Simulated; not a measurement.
# BaPtGe3, r2SCAN: a self-consistent calculation at fixed positions

Program: an electronic-structure code (development build), plane waves with its own PAW datasets. The cell matches entry 8102935 of the Crystallography Open Database, at 1.050 times its volume per atom.

## Input

Lengths are in Å, energies in eV and positions fractional. Keys for the starting density, mixing and convergence are left out.

```yaml
crystal:
  lattice:
    - [0.0, 4.637975, 0.0]
    - [4.637975, 0.0, 0.0]
    - [2.318988, 2.318988, -5.200445]
  atoms:
    - { symbol: Ba, position: [0.0, 0.0, 0.0] }
    - { symbol: Pt, position: [0.6479, 0.6479, 0.7042] }
    - { symbol: Ge, position: [0.4004, 0.4004, 0.1992] }
    - { symbol: Ge, position: [0.7537, 0.2537, 0.4926] }
    - { symbol: Ge, position: [0.2537, 0.7537, 0.4926] }
kpoints:
  mp_grid: { grid: [4, 4, 4], shift: [0.0, 0.0, 0.0] }
magnetization:
  spin_polarized: false
scf:
  occupations: { method: fermi_dirac, width: 0.1115 }
  lower_state_search: "off"
hamiltonian:
  pseudopotentials: { kind: paw }
  xc: r2scan
basis:
  ecutwfc: 500
```

## Result

- Free energy: -31413.4225 eV per cell, -6282.6845 eV per atom (its zero depends on the PAW datasets)
- Energy extrapolated to zero smearing: -31413.3906 eV per cell
- Valence electrons: 70
- k-points at the start of the run: 13
- Spin: not polarised

Electrons near each atom are the smooth valence density's integral over a sphere (radii in Å: Ba 1.40, Pt 1.40, Ge 1.40). The spheres may overlap, only waves up to 11 Å⁻¹ are summed, and the values aren't ionic charges.

| Atom | Electrons |
|---|---|
| Ba 1 | 7.33 |
| Pt 2 | 17.17 |
| Ge 3 | 12.89 |
| Ge 4 | 12.91 |
| Ge 5 | 12.91 |

Long-wave Fourier components of the smooth valence density, as its integral over the cell times exp(-iG·r), in electrons:

| h k l | d, Å | Re | Im |
|---|---|---|---|
| 0 0 1 | 5.200 | -18.0 | 1.87 |
| 0 1 1 | 4.236 | -12.0 | -4.49 |
| 1 0 1 | 4.236 | -12.0 | -4.49 |
| 0 1 0 | 4.236 | -12.0 | 4.49 |
| 1 0 0 | 4.236 | -12.0 | 4.49 |
| 1 -1 0 | 3.280 | 5.52 | 0.00 |
| 1 1 1 | 3.280 | 5.52 | 0.00 |
| 0 1 2 | 2.777 | 15.1 | 5.34 |
| 1 0 2 | 2.777 | 15.1 | 5.34 |
| 0 1 -1 | 2.777 | 15.1 | -5.34 |
| 1 0 -1 | 2.777 | 15.1 | -5.34 |
| 1 1 2 | 2.774 | 21.3 | 1.72 |
| 1 -1 1 | 2.774 | 21.3 | 1.72 |
| 1 -1 -1 | 2.774 | 21.3 | -1.72 |

This state isn't known to be the ground state.
